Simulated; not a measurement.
# P2Tl2O8, a composed functional: a self-consistent calculation at fixed positions

Program: an electronic-structure code (development build), plane waves with its own PAW datasets. The cell is a known structure type with other elements put in, at an estimated volume, with no exact symmetry. It was generated, and needn't be a real material.

## Input

Lengths are in Å, energies in eV and positions fractional. Keys for the starting density, mixing and convergence are left out.

```yaml
crystal:
  lattice:
    - [2.59066781, 3.93015338, -0.01717923]
    - [2.69938434, -4.00337759, -0.01725951]
    - [0.04513801, -7.024e-05, -6.93157255]
  atoms:
    - { symbol: P, position: [0.355411, 0.626295, 0.747775] }
    - { symbol: P, position: [0.649883, 0.357543, 0.24001] }
    - { symbol: Tl, position: [0.023554, 0.002997, 0.994999] }
    - { symbol: Tl, position: [0.999091, 0.986948, 0.499587] }
    - { symbol: O, position: [0.703633, 0.768388, 0.733793] }
    - { symbol: O, position: [0.302775, 0.239623, 0.242371] }
    - { symbol: O, position: [0.764171, 0.704579, 0.26085] }
    - { symbol: O, position: [0.22469, 0.283807, 0.746391] }
    - { symbol: O, position: [0.244787, 0.765839, 0.931566] }
    - { symbol: O, position: [0.749775, 0.241698, 0.428695] }
    - { symbol: O, position: [0.758164, 0.237066, 0.064733] }
    - { symbol: O, position: [0.252083, 0.767919, 0.572414] }
kpoints:
  mp_grid: { grid: [4, 4, 3], shift: [0.0, 0.0, 0.5] }
magnetization:
  spin_polarized: false
scf:
  occupations: { method: cold, width: 0.1658 }
  lower_state_search: "off"
hamiltonian:
  pseudopotentials: { kind: paw }
  xc: { exchange: r2scan, correlation: pbe }
basis:
  ecutwfc: 500
```

## Result

- Free energy: -28980.0430 eV per cell, -2415.0036 eV per atom (its zero depends on the PAW datasets)
- Energy extrapolated to zero smearing: -28980.0430 eV per cell
- Valence electrons: 84
- k-points at the start of the run: 26
- Spin: not polarised

Electrons near each atom are the smooth valence density's integral over a sphere (radii in Å: P 1.39, Tl 1.40, O 0.95). The spheres may overlap, only waves up to 11 Å⁻¹ are summed, and the values aren't ionic charges.

| Atom | Electrons |
|---|---|
| P 1 | 9.41 |
| P 2 | 9.79 |
| Tl 3 | 11.64 |
| Tl 4 | 11.59 |
| O 5 | 6.01 |
| O 6 | 6.01 |
| O 7 | 5.95 |
| O 8 | 6.00 |
| O 9 | 5.98 |
| O 10 | 5.95 |
| O 11 | 6.00 |
| O 12 | 6.01 |

Long-wave Fourier components of the smooth valence density, as its integral over the cell times exp(-iG·r), in electrons:

| h k l | d, Å | Re | Im |
|---|---|---|---|
| 0 0 1 | 6.931 | -0.55 | 0.42 |
| 0 1 0 | 4.457 | 15.0 | 0.26 |
| 1 0 0 | 4.345 | 13.3 | -1.09 |
| 1 -1 0 | 3.966 | 14.5 | -1.93 |
| 0 1 1 | 3.767 | -12.0 | -1.07 |
| 0 1 -1 | 3.730 | 12.1 | -2.82 |
| 1 0 1 | 3.700 | 12.7 | -1.38 |
| 1 0 -1 | 3.664 | -11.9 | -2.71 |
| 0 0 2 | 3.466 | 4.92 | -0.68 |
| 1 -1 1 | 3.442 | -10.9 | -0.24 |
| 1 -1 -1 | 3.442 | 9.34 | -0.83 |
| 0 1 2 | 2.750 | 16.4 | 0.61 |
| 1 0 2 | 2.724 | 15.0 | 0.25 |
| 0 1 -2 | 2.722 | 16.2 | 0.29 |

This state isn't known to be the ground state.
